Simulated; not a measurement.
# Li2Pt2Ga3Si, PBEsol: a self-consistent calculation at fixed positions

Program: an electronic-structure code (development build), plane waves with its own PAW datasets. The cell is a crystal's, with a point defect. It was generated, and needn't be a real material.

## Input

Lengths are in Å, energies in eV and positions fractional. Keys for the starting density, mixing and convergence are left out.

```yaml
crystal:
  lattice:
    - [-3.09405, 0.009965, 3.051051]
    - [3.116055, 0.001382, 3.073056]
    - [-0.008583, 6.109732, 0.011347]
  atoms:
    - { symbol: Li, position: [0.049555, 0.066238, 0.968313] }
    - { symbol: Li, position: [0.515892, 0.520532, 0.470671] }
    - { symbol: Pt, position: [0.048246, 0.034338, 0.493053] }
    - { symbol: Pt, position: [0.475488, 0.522955, 0.937811] }
    - { symbol: Ga, position: [0.970318, 0.544103, 0.22688] }
    - { symbol: Ga, position: [0.458503, 0.962512, 0.697344] }
    - { symbol: Si, position: [0.975461, 0.488508, 0.726437] }
    - { symbol: Ga, position: [0.564951, 0.037681, 0.241942] }
kpoints:
  mp_grid: { grid: [4, 4, 3], shift: [0.0, 0.5, 0.0] }
magnetization:
  spin_polarized: false
scf:
  occupations: { method: fermi_dirac }
  lower_state_search: "off"
hamiltonian:
  pseudopotentials: { kind: paw }
  xc: pbesol
basis:
  ecutwfc: 420
```

## Result

- Free energy: -37028.1451 eV per cell, -4628.5181 eV per atom (its zero depends on the PAW datasets)
- Energy extrapolated to zero smearing: -37028.1157 eV per cell
- Valence electrons: 85
- k-points at the start of the run: 24
- Spin: not polarised

Electrons near each atom are the smooth valence density's integral over a sphere (radii in Å: Li 1.40, Pt 1.40, Ga 1.40, Si 1.40). The spheres may overlap, only waves up to 11 Å⁻¹ are summed, and the values aren't ionic charges.

| Atom | Electrons |
|---|---|
| Li 1 | 3.05 |
| Li 2 | 3.12 |
| Pt 3 | 17.27 |
| Pt 4 | 17.09 |
| Ga 5 | 12.04 |
| Ga 6 | 12.55 |
| Si 7 | 3.44 |
| Ga 8 | 12.07 |

Long-wave Fourier components of the smooth valence density, as its integral over the cell times exp(-iG·r), in electrons:

| h k l | d, Å | Re | Im |
|---|---|---|---|
| 0 0 1 | 6.110 | -3.11 | -3.92 |
| 0 1 0 | 4.376 | 7.99 | 1.12 |
| 1 0 0 | 4.345 | -8.11 | -3.06 |
| 0 1 1 | 3.559 | -25.8 | 5.65 |
| 0 1 -1 | 3.557 | -21.2 | -0.05 |
| 1 0 1 | 3.549 | -6.92 | -10.1 |
| 1 0 -1 | 3.533 | -24.1 | 14.8 |
| 1 -1 0 | 3.105 | -2.08 | -0.32 |
| 1 1 0 | 3.062 | -1.73 | -5.41 |
| 0 0 2 | 3.055 | -3.88 | 0.63 |
| 1 -1 1 | 2.771 | -3.08 | 13.9 |
| 1 -1 -1 | 2.765 | 3.50 | -7.14 |
| 1 1 1 | 2.741 | 11.1 | 16.8 |
| 1 1 -1 | 2.733 | -8.81 | -4.86 |

This state isn't known to be the ground state.
